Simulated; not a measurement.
# Pr4Au2P4O2, r2SCAN +U: a self-consistent calculation at fixed positions

Program: an electronic-structure code (development build), plane waves with its own PAW datasets. The cell is strained, with displaced atoms. It was generated, and needn't be a real material.

## Input

Lengths are in Å, energies in eV and positions fractional. Keys for the starting density, mixing and convergence are left out.

```yaml
crystal:
  lattice:
    - [-0.051053, 4.24979, -0.034722]
    - [7.781029, -2.21568, 0.082662]
    - [-1.141972, 2.198863, -7.784363]
  atoms:
    - { symbol: Pr, position: [0.134745, 0.947132, 0.684691] }
    - { symbol: Pr, position: [0.894214, 0.048843, 0.30279] }
    - { symbol: Pr, position: [0.147048, 0.606013, 0.25573] }
    - { symbol: Pr, position: [0.820329, 0.401922, 0.722562] }
    - { symbol: Au, position: [0.379802, 0.658792, 0.86018] }
    - { symbol: Au, position: [0.597716, 0.339821, 0.117864] }
    - { symbol: P, position: [0.164851, 0.250496, 0.967049] }
    - { symbol: P, position: [0.862116, 0.718878, 0.029797] }
    - { symbol: P, position: [0.522999, 0.651726, 0.556006] }
    - { symbol: P, position: [0.448957, 0.351742, 0.447646] }
    - { symbol: O, position: [0.263584, 0.929148, 0.39093] }
    - { symbol: O, position: [0.707577, 0.067374, 0.602614] }
kpoints:
  mp_grid: { grid: [5, 3, 3], shift: [0.5, 0.5, 0.5] }
magnetization:
  spin_polarized: false
scf:
  occupations: { method: fermi_dirac }
hamiltonian:
  pseudopotentials: { kind: paw }
  xc: r2scan
  hubbard:
    projectors: all-electron-ortho-atomic
    sites: [{ species: Pr, l: f, u_eff: 5.08 }]
basis:
  ecutwfc: 500
```

## Result

- Free energy: -58301.5745 eV per cell, -4858.4645 eV per atom (its zero depends on the PAW datasets)
- Energy extrapolated to zero smearing: -58301.5636 eV per cell
- Valence electrons: 122
- k-points at the start of the run: 23
- Spin: not polarised

Electrons near each atom are the smooth valence density's integral over a sphere (radii in Å: Pr 1.40, Au 1.40, P 1.39, O 0.95). The spheres may overlap, only waves up to 11 Å⁻¹ are summed, and the values aren't ionic charges.

| Atom | Electrons |
|---|---|
| Pr 1 | 10.34 |
| Pr 2 | 10.28 |
| Pr 3 | 10.32 |
| Pr 4 | 10.32 |
| Au 5 | 18.12 |
| Au 6 | 18.05 |
| P 7 | 4.63 |
| P 8 | 4.66 |
| P 9 | 4.66 |
| P 10 | 4.56 |
| O 11 | 5.69 |
| O 12 | 5.68 |

Eigenvalues of the Hubbard occupation matrices (for one spin):

- Pr 1 4f: 0.01 0.01 0.01 0.01 0.02 0.03 0.99
- Pr 2 4f: 0.01 0.01 0.01 0.01 0.02 0.03 0.99
- Pr 3 4f: 0.01 0.01 0.01 0.01 0.02 0.02 0.99
- Pr 4 4f: 0.01 0.01 0.01 0.01 0.02 0.02 0.99

Long-wave Fourier components of the smooth valence density, as its integral over the cell times exp(-iG·r), in electrons:

| h k l | d, Å | Re | Im |
|---|---|---|---|
| 0 0 1 | 7.757 | 5.05 | 1.20 |
| 0 1 0 | 7.666 | -11.0 | 0.68 |
| 0 1 -1 | 5.915 | -10.4 | 0.34 |
| 0 1 1 | 5.084 | -32.6 | -2.48 |
| 1 -1 1 | 4.035 | -7.91 | -3.48 |
| 1 0 0 | 3.963 | -6.96 | -2.70 |
| 1 -1 0 | 3.925 | -7.48 | -3.64 |
| 1 0 1 | 3.915 | -5.96 | -3.43 |
| 0 0 2 | 3.878 | -14.7 | -3.00 |
| 0 2 0 | 3.833 | 3.96 | -0.86 |
| 0 1 -2 | 3.691 | 22.2 | -4.85 |
| 0 2 -1 | 3.662 | -23.7 | -0.99 |
| 1 -1 2 | 3.312 | -13.9 | -1.22 |
| 1 -2 1 | 3.304 | 37.2 | 4.13 |

This state isn't known to be the ground state.
